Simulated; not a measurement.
# DyMg2Sm2Si2, PBE: a self-consistent calculation at fixed positions

Program: an electronic-structure code (development build), plane waves with its own PAW datasets. The cell is a known structure type with other elements put in, at an estimated volume. It was generated, and needn't be a real material.

## Input

Lengths are in Å, energies in eV and positions fractional. Keys for the starting density, mixing and convergence are left out.

```yaml
crystal:
  lattice:
    - [2.41562, 4.183972, 0.0]
    - [-2.41562, 4.183972, 0.0]
    - [-2.41562, 1.394654, 9.16437]
  atoms:
    - { symbol: Dy, position: [0.0, 0.0, 0.0] }
    - { symbol: Mg, position: [0.86439, 0.27122, 0.59317] }
    - { symbol: Mg, position: [0.13561, 0.72878, 0.40683] }
    - { symbol: Sm, position: [0.42941, 0.14118, 0.28823] }
    - { symbol: Sm, position: [0.57059, 0.85882, 0.71177] }
    - { symbol: Si, position: [0.7579, 0.4842, 0.2737] }
    - { symbol: Si, position: [0.2421, 0.5158, 0.7263] }
kpoints:
  mp_grid: { grid: [4, 5, 2], shift: [0.0, 0.5, 0.0] }
magnetization:
  spin_polarized: false
scf:
  occupations: { method: fermi_dirac }
  lower_state_search: "off"
hamiltonian:
  pseudopotentials: { kind: paw }
  xc: pbe
basis:
  ecutwfc: 420
```

## Result

- Free energy: -32201.5593 eV per cell, -4600.2228 eV per atom (its zero depends on the PAW datasets)
- Energy extrapolated to zero smearing: -32200.4197 eV per cell
- Valence electrons: 80
- k-points at the start of the run: 22
- Spin: not polarised

Electrons near each atom are the smooth valence density's integral over a sphere (radii in Å: Dy 1.40, Mg 1.40, Sm 1.40, Si 1.40). The spheres may overlap, only waves up to 11 Å⁻¹ are summed, and the values aren't ionic charges.

| Atom | Electrons |
|---|---|
| Dy 1 | 17.77 |
| Mg 2 | 8.99 |
| Mg 3 | 8.99 |
| Sm 4 | 13.87 |
| Sm 5 | 13.87 |
| Si 6 | 3.25 |
| Si 7 | 3.25 |

Long-wave Fourier components of the smooth valence density, as its integral over the cell times exp(-iG·r), in electrons:

| h k l | d, Å | Re | Im |
|---|---|---|---|
| 0 0 1 | 9.164 | -5.20 | 0.00 |
| 0 0 2 | 4.582 | -3.37 | 0.00 |
| 1 0 0 | 4.136 | 5.88 | 0.00 |
| 0 1 1 | 4.136 | 5.87 | 0.00 |
| 1 1 0 | 4.136 | 5.88 | 0.00 |
| 1 0 -1 | 4.003 | 22.6 | 0.00 |
| 1 1 1 | 4.003 | 22.6 | 0.00 |
| 0 1 0 | 4.003 | 22.6 | 0.00 |
| 1 0 1 | 3.574 | -1.30 | 0.00 |
| 0 1 2 | 3.574 | -1.30 | 0.00 |
| 1 1 -1 | 3.574 | -1.30 | 0.00 |
| 1 0 -2 | 3.330 | 19.1 | 0.00 |
| 1 1 2 | 3.330 | 19.1 | 0.00 |
| 0 1 -1 | 3.330 | 19.1 | 0.00 |

This state isn't known to be the ground state.
